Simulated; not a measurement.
# Hg2PdHf, PBE: a self-consistent calculation at fixed positions

Program: an electronic-structure code (development build), plane waves with its own PAW datasets. The cell is a known structure type with other elements put in, then strained and with its atoms displaced. It was generated, and needn't be a real material.

## Input

Lengths are in Å, energies in eV and positions fractional. Keys for the starting density, mixing and convergence are left out.

```yaml
crystal:
  lattice:
    - [-0.063077, 3.580155, 3.563979]
    - [3.383824, 0.000858, 3.500044]
    - [3.383491, 3.515887, 0.00119]
  atoms:
    - { symbol: Hg, position: [0.992708, 0.037201, 0.998986] }
    - { symbol: Hg, position: [0.729857, 0.738076, 0.763159] }
    - { symbol: Pd, position: [0.481504, 0.493012, 0.476336] }
    - { symbol: Hf, position: [0.248016, 0.232121, 0.283228] }
kpoints:
  mp_grid: { grid: [5, 5, 5], shift: [0.5, 0.0, 0.0] }
magnetization:
  spin_polarized: false
scf:
  occupations: { method: fermi_dirac }
  lower_state_search: "off"
hamiltonian:
  pseudopotentials: { kind: paw }
  xc: pbe
basis:
  ecutwfc: 420
```

## Result

- Free energy: -50321.3854 eV per cell, -12580.3463 eV per atom (its zero depends on the PAW datasets)
- Energy extrapolated to zero smearing: -50321.3526 eV per cell
- Valence electrons: 84
- k-points at the start of the run: 63
- Spin: not polarised

Electrons near each atom are the smooth valence density's integral over a sphere (radii in Å: Hg 1.40, Pd 1.40, Hf 1.40). The spheres may overlap, only waves up to 11 Å⁻¹ are summed, and the values aren't ionic charges.

| Atom | Electrons |
|---|---|
| Hg 1 | 18.68 |
| Hg 2 | 18.58 |
| Pd 3 | 17.19 |
| Hf 4 | 23.70 |

Long-wave Fourier components of the smooth valence density, as its integral over the cell times exp(-iG·r), in electrons:

| h k l | d, Å | Re | Im |
|---|---|---|---|
| 1 0 0 | 4.111 | -0.44 | -6.14 |
| 0 1 0 | 4.013 | 1.89 | -9.06 |
| 0 0 1 | 4.013 | -1.67 | -6.63 |
| 1 1 1 | 4.012 | 5.06 | -1.93 |
| 1 0 1 | 3.547 | -6.04 | 7.33 |
| 1 1 0 | 3.530 | -5.91 | -5.73 |
| 0 1 1 | 3.414 | -6.35 | 1.28 |
| 2 1 1 | 2.525 | 44.9 | 4.15 |
| 1 -1 0 | 2.482 | 45.0 | 2.59 |
| 0 1 -1 | 2.480 | 44.2 | 2.88 |
| 1 0 -1 | 2.477 | 44.8 | 5.51 |
| 1 1 2 | 2.438 | 42.8 | -1.42 |
| 1 2 1 | 2.433 | 42.8 | 1.59 |
| 2 0 1 | 2.155 | 4.91 | 2.21 |

This state isn't known to be the ground state.
